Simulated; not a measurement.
# Br4, PBE: a self-consistent calculation at fixed positions

Program: an electronic-structure code (development build), plane waves with its own PAW datasets. The cell is a known structure type with other elements put in, at an estimated volume. It was generated, and needn't be a real material.

## Input

Lengths are in Å, energies in eV and positions fractional. Keys for the starting density, mixing and convergence are left out.

```yaml
crystal:
  lattice:
    - [3.354049, 2.399558, 0.0]
    - [3.354049, -2.399558, 0.0]
    - [0.0, 0.0, -8.75572]
  atoms:
    - { symbol: Br, position: [0.13, 0.87, 0.9] }
    - { symbol: Br, position: [0.37, 0.63, 0.4] }
    - { symbol: Br, position: [0.87, 0.13, 0.1] }
    - { symbol: Br, position: [0.63, 0.37, 0.6] }
kpoints:
  mp_grid: { grid: [5, 5, 2], shift: [0.5, 0.5, 0.0] }
magnetization:
  spin_polarized: false
scf:
  occupations: { method: cold, width: 0.0394 }
  lower_state_search: "off"
hamiltonian:
  pseudopotentials: { kind: paw }
  xc: pbe
basis:
  ecutwfc: 420
```

## Result

- Free energy: -11131.9663 eV per cell, -2782.9916 eV per atom (its zero depends on the PAW datasets)
- Energy extrapolated to zero smearing: -11131.9663 eV per cell
- Valence electrons: 28
- k-points at the start of the run: 18
- Spin: not polarised

Electrons near each atom are the smooth valence density's integral over a sphere (radii in Å: Br 1.40). The spheres may overlap, only waves up to 11 Å⁻¹ are summed, and the values aren't ionic charges.

| Atom | Electrons |
|---|---|
| Br 1 | 6.17 |
| Br 2 | 6.17 |
| Br 3 | 6.17 |
| Br 4 | 6.17 |

Long-wave Fourier components of the smooth valence density, as its integral over the cell times exp(-iG·r), in electrons:

| h k l | d, Å | Re | Im |
|---|---|---|---|
| 0 0 2 | 4.378 | 5.68 | 0.00 |
| 0 1 1 | 3.565 | 7.98 | 0.00 |
| 0 1 -1 | 3.565 | 7.98 | 0.00 |
| 1 0 1 | 3.565 | 7.98 | 0.00 |
| 1 0 -1 | 3.565 | 7.98 | 0.00 |
| 1 1 0 | 3.354 | 13.0 | 0.00 |
| 0 1 2 | 2.913 | -7.36 | 0.00 |
| 0 1 -2 | 2.913 | 7.36 | 0.00 |
| 1 0 2 | 2.913 | 7.36 | 0.00 |
| 1 0 -2 | 2.913 | -7.36 | 0.00 |
| 1 1 2 | 2.663 | 2.77 | 0.00 |
| 1 1 -2 | 2.663 | 2.77 | 0.00 |
| 1 -1 0 | 2.400 | -0.25 | 0.00 |
| 0 1 3 | 2.337 | -1.71 | 0.00 |

This state isn't known to be the ground state.
